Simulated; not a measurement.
# Sc12Rh2Te4, a composed functional: a self-consistent calculation at fixed positions

Program: an electronic-structure code (development build), plane waves with its own PAW datasets. The cell is a slab in vacuum. It was generated, and needn't be a real material.

## Input

Lengths are in Å, energies in eV and positions fractional. Keys for the starting density, mixing and convergence are left out.

```yaml
crystal:
  lattice:
    - [3.847437, 0.0, 0.0]
    - [0.252596, -7.848644, 0.0]
    - [0.0, 0.0, 28.89709906]
  atoms:
    - { symbol: Sc, position: [0.988873, 0.815937, 0.29414717] }
    - { symbol: Sc, position: [0.105424, 0.344401, 0.52958155] }
    - { symbol: Sc, position: [0.049229, 0.342849, 0.4143524] }
    - { symbol: Sc, position: [0.09504, 0.852636, 0.65318494] }
    - { symbol: Sc, position: [0.0528, 0.690748, 0.4736804] }
    - { symbol: Sc, position: [0.172632, 0.220716, 0.70267906] }
    - { symbol: Sc, position: [0.529311, 0.650982, 0.38324276] }
    - { symbol: Sc, position: [0.639943, 0.175771, 0.61413263] }
    - { symbol: Sc, position: [0.523321, 0.12808, 0.32902491] }
    - { symbol: Sc, position: [0.609346, 0.661839, 0.56614403] }
    - { symbol: Sc, position: [0.577821, 0.063973, 0.47731155] }
    - { symbol: Sc, position: [0.668151, 0.593334, 0.70585283] }
    - { symbol: Rh, position: [0.575466, 0.463088, 0.47212326] }
    - { symbol: Rh, position: [0.66198, 0.987324, 0.70409568] }
    - { symbol: Te, position: [0.008762, 0.449185, 0.31495911] }
    - { symbol: Te, position: [0.101821, 0.983091, 0.55230047] }
    - { symbol: Te, position: [0.028747, 0.951892, 0.39296121] }
    - { symbol: Te, position: [0.135173, 0.486499, 0.62974481] }
kpoints:
  mp_grid: { grid: [5, 3, 1], shift: [0.5, 0.0, 0.0] }
magnetization:
  spin_polarized: false
scf:
  occupations: { method: fermi_dirac, width: 0.0234 }
  lower_state_search: "off"
hamiltonian:
  pseudopotentials: { kind: paw }
  xc:
    exchange: { pbe: { weight: 1.0, kappa: 0.507, mu: 0.219 } }
    correlation: lda
efield:
  axis: 3
  dipole_correction: true
  amplitude: 0.287
basis:
  ecutwfc: 420
```

## Result

- Free energy: -66855.9654 eV per cell, -3714.2203 eV per atom (its zero depends on the PAW datasets)
- Energy extrapolated to zero smearing: -66855.9460 eV per cell
- Valence electrons: 230
- k-points at the start of the run: 8
- Spin: not polarised

Electrons near each atom are the smooth valence density's integral over a sphere (radii in Å: Sc 1.40, Rh 1.40, Te 1.40). The spheres may overlap, only waves up to 11 Å⁻¹ are summed, and the values aren't ionic charges.

| Atom | Electrons |
|---|---|
| Sc 1 | 9.40 |
| Sc 2 | 9.64 |
| Sc 3 | 9.59 |
| Sc 4 | 9.70 |
| Sc 5 | 9.66 |
| Sc 6 | 9.56 |
| Sc 7 | 9.50 |
| Sc 8 | 9.53 |
| Sc 9 | 9.44 |
| Sc 10 | 9.51 |
| Sc 11 | 9.50 |
| Sc 12 | 9.42 |
| Rh 13 | 16.41 |
| Rh 14 | 16.28 |
| Te 15 | 14.23 |
| Te 16 | 14.33 |
| Te 17 | 14.29 |
| Te 18 | 14.32 |

Long-wave Fourier components of the smooth valence density, as its integral over the cell times exp(-iG·r), in electrons:

| h k l | d, Å | Re | Im |
|---|---|---|---|
| 0 0 1 | 28.897 | -155 | 12.5 |
| 0 0 2 | 14.448 | 14.5 | -4.80 |
| 0 0 3 | 9.632 | 47.3 | -11.8 |
| 0 1 0 | 7.849 | -1.22 | -0.32 |
| 0 1 1 | 7.574 | 8.93 | 12.3 |
| 0 1 -1 | 7.574 | 2.94 | -8.95 |
| 0 0 4 | 7.224 | -7.37 | 13.2 |
| 0 1 2 | 6.897 | -13.8 | -10.2 |
| 0 1 -2 | 6.897 | -11.0 | 3.49 |
| 0 1 3 | 6.085 | 8.92 | -0.99 |
| 0 1 -3 | 6.085 | 10.9 | 6.63 |
| 0 0 5 | 5.779 | -37.9 | 0.13 |
| 0 1 4 | 5.315 | -2.61 | -0.59 |
| 0 1 -4 | 5.315 | -1.08 | -3.79 |

This state isn't known to be the ground state.
